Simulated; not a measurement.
# P3Ag3Ca3, a composed functional: a self-consistent calculation at fixed positions

Program: an electronic-structure code (development build), plane waves with its own PAW datasets. The cell is strained, with displaced atoms. It was generated, and needn't be a real material.

## Input

Lengths are in Å, energies in eV and positions fractional. Keys for the starting density, mixing and convergence are left out.

```yaml
crystal:
  lattice:
    - [7.01603, 0.061408, -0.075716]
    - [-3.454834, 6.064531, 0.045562]
    - [-0.04486, 0.00527, 4.213276]
  atoms:
    - { symbol: P, position: [0.334568, 0.667154, 0.023548] }
    - { symbol: P, position: [0.662658, 0.334809, 0.000375] }
    - { symbol: Ag, position: [0.262341, 0.971489, 0.995166] }
    - { symbol: Ag, position: [0.786813, 0.812665, 0.967309] }
    - { symbol: Ag, position: [0.036481, 0.256291, 0.071444] }
    - { symbol: Ca, position: [0.607924, 0.991067, 0.593738] }
    - { symbol: Ca, position: [0.41154, 0.43045, 0.468196] }
    - { symbol: Ca, position: [0.957834, 0.577292, 0.47293] }
    - { symbol: P, position: [0.011722, 0.01418, 0.54726] }
kpoints:
  mp_grid: { grid: [3, 3, 4], shift: [0.0, 0.0, 0.0] }
magnetization:
  spin_polarized: false
scf:
  occupations: { method: fermi_dirac, width: 0.0206 }
  lower_state_search: "off"
hamiltonian:
  pseudopotentials: { kind: paw }
  xc: { exchange: pbe, correlation: pbe }
basis:
  ecutwfc: 420
```

## Result

- Free energy: -30494.7365 eV per cell, -3388.3041 eV per atom (its zero depends on the PAW datasets)
- Energy extrapolated to zero smearing: -30494.7365 eV per cell
- Valence electrons: 102
- k-points at the start of the run: 19
- Spin: not polarised

Electrons near each atom are the smooth valence density's integral over a sphere (radii in Å: P 1.39, Ag 1.40, Ca 1.40). The spheres may overlap, only waves up to 11 Å⁻¹ are summed, and the values aren't ionic charges.

| Atom | Electrons |
|---|---|
| P 1 | 4.61 |
| P 2 | 4.47 |
| Ag 3 | 18.16 |
| Ag 4 | 18.24 |
| Ag 5 | 18.17 |
| Ca 6 | 8.61 |
| Ca 7 | 8.55 |
| Ca 8 | 8.51 |
| P 9 | 4.68 |

Long-wave Fourier components of the smooth valence density, as the integral over the cell of the density times exp(-iG·r), in electrons:

| h k l | d, Å | Re | Im |
|---|---|---|---|
| 1 0 0 | 6.126 | 13.5 | -1.57 |
| 0 1 0 | 6.095 | 15.9 | 2.22 |
| 1 -1 0 | 6.034 | 11.7 | 3.88 |
| 0 0 1 | 4.213 | 27.2 | -1.26 |
| 1 1 0 | 3.543 | -14.1 | -9.18 |
| 2 -1 0 | 3.507 | -6.46 | 15.6 |
| 1 0 -1 | 3.499 | 19.4 | 2.20 |
| 1 -2 0 | 3.489 | -13.4 | -9.52 |
| 1 -1 -1 | 3.487 | 6.63 | 1.58 |
| 0 1 1 | 3.470 | 10.9 | 10.4 |
| 0 1 -1 | 3.461 | 28.0 | -6.10 |
| 1 0 1 | 3.443 | 6.20 | -11.9 |
| 1 -1 1 | 3.422 | 13.1 | 0.32 |
| 2 0 0 | 3.063 | -3.98 | 4.20 |

This state isn't known to be the ground state.
